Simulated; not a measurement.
# Au2Sb2Cl8Br, PBE: a self-consistent calculation at fixed positions

Program: an electronic-structure code (development build), plane waves with its own PAW datasets. The cell is a crystal's, with a point defect. It was generated, and needn't be a real material.

## Input

Lengths are in Å, energies in eV and positions fractional. Keys for the starting density, mixing and convergence are left out.

```yaml
crystal:
  lattice:
    - [0.0, 6.058094, 0.00017]
    - [6.395311, -3.029046, -0.000601]
    - [2.109688, -0.000275, -9.844451]
  atoms:
    - { symbol: Au, position: [0.004432, 0.530235, 0.511846] }
    - { symbol: Au, position: [0.474869, 0.481725, 0.014927] }
    - { symbol: Sb, position: [0.258116, 0.007388, 0.767423] }
    - { symbol: Sb, position: [0.763159, 0.021393, 0.263412] }
    - { symbol: Cl, position: [0.812489, 0.139709, 0.572576] }
    - { symbol: Cl, position: [0.666078, 0.874733, 0.95517] }
    - { symbol: Cl, position: [0.183237, 0.901365, 0.431997] }
    - { symbol: Cl, position: [0.317912, 0.110638, 0.075497] }
    - { symbol: Cl, position: [0.693901, 0.539159, 0.644279] }
    - { symbol: Cl, position: [0.190791, 0.485098, 0.844592] }
    - { symbol: Cl, position: [0.266386, 0.425504, 0.365343] }
    - { symbol: Cl, position: [0.81849, 0.542891, 0.129841] }
    - { symbol: Br, position: [0.558749, 0.332208, 0.324166] }
kpoints:
  mp_grid: { grid: [4, 3, 2], shift: [0.0, 0.5, 0.0] }
magnetization:
  spin_polarized: false
scf:
  occupations: { method: fermi_dirac }
  lower_state_search: "off"
hamiltonian:
  pseudopotentials: { kind: paw }
  xc: pbe
basis:
  ecutwfc: 420
```

## Result

- Free energy: -50684.0633 eV per cell, -3898.7741 eV per atom (its zero depends on the PAW datasets)
- Energy extrapolated to zero smearing: -50683.8309 eV per cell
- Valence electrons: 131
- k-points at the start of the run: 14
- Spin: not polarised

Electrons near each atom are the smooth valence density's integral over a sphere (radii in Å: Au 1.40, Sb 1.40, Cl 1.28, Br 1.40). The spheres may overlap, only waves up to 11 Å⁻¹ are summed, and the values aren't ionic charges.

| Atom | Electrons |
|---|---|
| Au 1 | 17.83 |
| Au 2 | 17.89 |
| Sb 3 | 12.56 |
| Sb 4 | 12.64 |
| Cl 5 | 6.12 |
| Cl 6 | 6.11 |
| Cl 7 | 6.17 |
| Cl 8 | 6.17 |
| Cl 9 | 6.17 |
| Cl 10 | 6.12 |
| Cl 11 | 6.25 |
| Cl 12 | 6.28 |
| Br 13 | 6.19 |

Long-wave Fourier components of the smooth valence density, as its integral over the cell times exp(-iG·r), in electrons:

| h k l | d, Å | Re | Im |
|---|---|---|---|
| 0 0 1 | 9.844 | -2.50 | -6.08 |
| 0 1 0 | 6.253 | -15.8 | -6.83 |
| 0 1 1 | 5.864 | -5.21 | 0.52 |
| 1 0 0 | 5.452 | -3.13 | -1.63 |
| 1 -1 0 | 5.452 | 3.20 | -7.56 |
| 1 -1 -1 | 4.966 | 21.4 | 7.05 |
| 1 0 1 | 4.966 | -16.7 | 0.26 |
| 0 0 2 | 4.922 | 15.1 | 1.27 |
| 0 1 -1 | 4.839 | 7.42 | 0.18 |
| 1 0 -1 | 4.595 | -48.2 | -8.05 |
| 1 -1 1 | 4.595 | 39.9 | -0.89 |
| 0 1 2 | 4.334 | -36.2 | 13.2 |
| 1 -1 -2 | 3.832 | 11.7 | 0.52 |
| 1 0 2 | 3.832 | 17.7 | -3.18 |

This state isn't known to be the ground state.
